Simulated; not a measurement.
# CdSb2N6, r2SCAN: a self-consistent calculation at fixed positions

Program: an electronic-structure code (development build), plane waves with its own PAW datasets. The cell is a known structure type with other elements put in, at an estimated volume. It was generated, and needn't be a real material.

## Input

Lengths are in Å, energies in eV and positions fractional. Keys for the starting density, mixing and convergence are left out.

```yaml
crystal:
  lattice:
    - [5.034958, 0.0, 0.0]
    - [-2.517479, 4.360403, 0.0]
    - [0.0, 0.0, 5.075743]
  atoms:
    - { symbol: Cd, position: [0.0, 0.0, 0.0] }
    - { symbol: Sb, position: [0.33333, 0.66667, 0.5] }
    - { symbol: Sb, position: [0.66667, 0.33333, 0.5] }
    - { symbol: "N", position: [0.6243, 0.0, 0.2913] }
    - { symbol: "N", position: [0.0, 0.6243, 0.2913] }
    - { symbol: "N", position: [0.3757, 0.3757, 0.2913] }
    - { symbol: "N", position: [0.0, 0.3757, 0.7087] }
    - { symbol: "N", position: [0.3757, 0.0, 0.7087] }
    - { symbol: "N", position: [0.6243, 0.6243, 0.7087] }
kpoints:
  mp_grid: { grid: [4, 4, 4], shift: [0.0, 0.0, 0.0] }
magnetization:
  spin_polarized: false
scf:
  occupations: { method: fermi_dirac }
  lower_state_search: "off"
hamiltonian:
  pseudopotentials: { kind: paw }
  xc: r2scan
basis:
  ecutwfc: 500
```

## Result

- Free energy: -23556.3606 eV per cell, -2617.3734 eV per atom (its zero depends on the PAW datasets)
- Energy extrapolated to zero smearing: -23556.2009 eV per cell
- Valence electrons: 80
- k-points at the start of the run: 13
- Spin: not polarised

Electrons near each atom are the smooth valence density's integral over a sphere (radii in Å: Cd 1.40, Sb 1.40, N 1.02). The spheres may overlap, only waves up to 11 Å⁻¹ are summed, and the values aren't ionic charges.

| Atom | Electrons |
|---|---|
| Cd 1 | 18.55 |
| Sb 2 | 15.04 |
| Sb 3 | 15.04 |
| N 4 | 4.98 |
| N 5 | 4.98 |
| N 6 | 4.98 |
| N 7 | 4.98 |
| N 8 | 4.98 |
| N 9 | 4.98 |

Long-wave Fourier components of the smooth valence density, as its integral over the cell times exp(-iG·r), in electrons:

| h k l | d, Å | Re | Im |
|---|---|---|---|
| 0 0 1 | 5.076 | -13.5 | 0.00 |
| 0 1 0 | 4.360 | 1.52 | 0.00 |
| 1 0 0 | 4.360 | 1.52 | 0.00 |
| 1 -1 0 | 4.360 | 1.52 | 0.00 |
| 0 1 1 | 3.308 | 24.4 | 0.00 |
| 0 1 -1 | 3.308 | 24.4 | 0.00 |
| 1 0 1 | 3.308 | 24.4 | 0.00 |
| 1 0 -1 | 3.308 | 24.4 | 0.00 |
| 1 -1 1 | 3.308 | 24.4 | 0.00 |
| 1 -1 -1 | 3.308 | 24.4 | 0.00 |
| 0 0 2 | 2.538 | 12.0 | 0.00 |
| 1 1 0 | 2.518 | 18.8 | 0.00 |
| 1 -2 0 | 2.518 | 18.8 | 0.00 |
| 2 -1 0 | 2.518 | 18.8 | 0.00 |

This state isn't known to be the ground state.
